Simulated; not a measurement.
# Ag5Ba2LaS6, r2SCAN: a self-consistent calculation at fixed positions

Program: an electronic-structure code (development build), plane waves with its own PAW datasets. The cell is a known structure type with other elements put in, at an estimated volume, with no exact symmetry. It was generated, and needn't be a real material.

## Input

Lengths are in Å, energies in eV and positions fractional. Keys for the starting density, mixing and convergence are left out.

```yaml
crystal:
  lattice:
    - [0.03176404, 4.15667156, -0.08889495]
    - [6.85071215, -2.02610148, -0.1534307]
    - [1.24626805, 0.24193272, -10.78010749]
  atoms:
    - { symbol: Ag, position: [0.071329, 0.050619, 0.737004] }
    - { symbol: Ag, position: [0.005975, 0.97497, 0.238838] }
    - { symbol: Ag, position: [0.059593, 0.0247, 0.000785] }
    - { symbol: Ba, position: [0.221746, 0.497025, 0.305759] }
    - { symbol: Ba, position: [0.729523, 0.516027, 0.707085] }
    - { symbol: La, position: [0.530877, 0.005995, 0.502884] }
    - { symbol: S, position: [0.134279, 0.280178, 0.901874] }
    - { symbol: S, position: [0.866974, 0.682953, 0.092789] }
    - { symbol: S, position: [0.13597, 0.253193, 0.555793] }
    - { symbol: S, position: [0.848556, 0.766602, 0.446769] }
    - { symbol: Ag, position: [0.429503, 0.703859, 0.955001] }
    - { symbol: Ag, position: [0.702207, 0.341316, 0.035293] }
    - { symbol: S, position: [0.410304, 0.853459, 0.741083] }
    - { symbol: S, position: [0.595813, 0.163065, 0.248542] }
kpoints:
  mp_grid: { grid: [5, 3, 2], shift: [0.5, 0.5, 0.0] }
magnetization:
  spin_polarized: false
scf:
  occupations: { method: fermi_dirac }
  lower_state_search: "off"
hamiltonian:
  pseudopotentials: { kind: paw }
  xc: r2scan
basis:
  ecutwfc: 500
```

## Result

- Free energy: -61662.0755 eV per cell, -4404.4340 eV per atom (its zero depends on the PAW datasets)
- Energy extrapolated to zero smearing: -61662.0754 eV per cell
- Valence electrons: 162
- k-points at the start of the run: 16
- Spin: not polarised

Electrons near each atom are the smooth valence density's integral over a sphere (radii in Å: Ag 1.40, Ba 1.40, La 1.40, S 1.32). The spheres may overlap, only waves up to 11 Å⁻¹ are summed, and the values aren't ionic charges.

| Atom | Electrons |
|---|---|
| Ag 1 | 18.45 |
| Ag 2 | 18.25 |
| Ag 3 | 18.70 |
| Ba 4 | 7.37 |
| Ba 5 | 7.37 |
| La 6 | 8.38 |
| S 7 | 6.06 |
| S 8 | 5.49 |
| S 9 | 5.61 |
| S 10 | 5.53 |
| Ag 11 | 18.11 |
| Ag 12 | 18.18 |
| S 13 | 5.63 |
| S 14 | 5.52 |

Long-wave Fourier components of the smooth valence density, as the integral over the cell of the density times exp(-iG·r), in electrons:

| h k l | d, Å | Re | Im |
|---|---|---|---|
| 0 0 1 | 10.732 | 36.5 | 1.60 |
| 0 1 0 | 6.798 | 32.8 | -3.75 |
| 0 1 1 | 6.155 | -4.03 | 0.10 |
| 0 1 -1 | 5.404 | -3.43 | -1.28 |
| 0 0 2 | 5.366 | 10.8 | -3.39 |
| 0 1 2 | 4.540 | -26.6 | -3.11 |
| 1 0 0 | 3.983 | 22.1 | -3.03 |
| 1 -1 0 | 3.962 | 29.5 | -3.70 |
| 0 1 -2 | 3.947 | -4.54 | 4.03 |
| 1 0 1 | 3.839 | 12.4 | -3.75 |
| 1 -1 -1 | 3.718 | 11.8 | -6.01 |
| 1 -1 1 | 3.715 | -0.47 | 0.80 |
| 1 0 -1 | 3.637 | -8.66 | 7.42 |
| 0 0 3 | 3.578 | 32.2 | 1.36 |

This state isn't known to be the ground state.
